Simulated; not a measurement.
# Hg2Se3LiSn, r2SCAN: a self-consistent calculation at fixed positions

Program: an electronic-structure code (development build), plane waves with its own PAW datasets. The cell is a crystal's, with a point defect. It was generated, and needn't be a real material.

## Input

Lengths are in Å, energies in eV and positions fractional. Keys for the starting density, mixing and convergence are left out.

```yaml
crystal:
  lattice:
    - [0.008107, 5.653652, -0.074676]
    - [5.682496, 0.008107, -0.033198]
    - [2.878508, 2.905574, -5.746981]
  atoms:
    - { symbol: Hg, position: [0.522331, 0.519373, 0.987236] }
    - { symbol: Hg, position: [0.260155, 0.739291, 0.514476] }
    - { symbol: Se, position: [0.867528, 0.29623, 0.782331] }
    - { symbol: Se, position: [0.673489, 0.644915, 0.229454] }
    - { symbol: Se, position: [0.334814, 0.875395, 0.788682] }
    - { symbol: Li, position: [0.080806, 0.119489, 0.235552] }
    - { symbol: Sn, position: [0.742236, 0.211237, 0.506363] }
kpoints:
  mp_grid: { grid: [4, 4, 3], shift: [0.0, 0.0, 0.0] }
magnetization:
  spin_polarized: false
scf:
  occupations: { method: fermi_dirac }
  lower_state_search: "off"
hamiltonian:
  pseudopotentials: { kind: paw }
  xc: r2scan
basis:
  ecutwfc: 500
```

## Result

- Free energy: -50333.9393 eV per cell, -7190.5628 eV per atom (its zero depends on the PAW datasets)
- Energy extrapolated to zero smearing: -50333.8820 eV per cell
- Valence electrons: 105
- k-points at the start of the run: 26
- Spin: not polarised

Electrons near each atom are the smooth valence density's integral over a sphere (radii in Å: Hg 1.40, Se 1.40, Li 1.40, Sn 1.40). The spheres may overlap, only waves up to 11 Å⁻¹ are summed, and the values aren't ionic charges.

| Atom | Electrons |
|---|---|
| Hg 1 | 18.73 |
| Hg 2 | 18.65 |
| Se 3 | 15.06 |
| Se 4 | 15.09 |
| Se 5 | 15.23 |
| Li 6 | 2.75 |
| Sn 7 | 12.42 |

Long-wave Fourier components of the smooth valence density, as its integral over the cell times exp(-iG·r), in electrons:

| h k l | d, Å | Re | Im |
|---|---|---|---|
| 0 0 1 | 5.691 | -3.41 | 14.5 |
| 1 0 1 | 5.116 | -2.00 | 13.7 |
| 0 1 1 | 5.108 | -6.04 | 8.22 |
| 0 1 0 | 5.061 | -15.8 | 13.6 |
| 1 0 0 | 5.010 | -20.0 | 6.24 |
| 1 1 1 | 4.013 | 0.80 | 3.44 |
| 1 -1 0 | 4.002 | -18.9 | 4.18 |
| 1 1 2 | 3.322 | 37.7 | 34.2 |
| 1 -1 1 | 3.290 | 28.2 | -38.2 |
| 1 -1 -1 | 3.258 | 35.5 | 30.6 |
| 1 1 0 | 3.239 | 39.0 | -33.9 |
| 1 0 2 | 3.189 | -10.7 | -10.9 |
| 0 1 2 | 3.172 | -6.05 | 3.77 |
| 0 1 -1 | 3.139 | -22.8 | -11.4 |

This state isn't known to be the ground state.
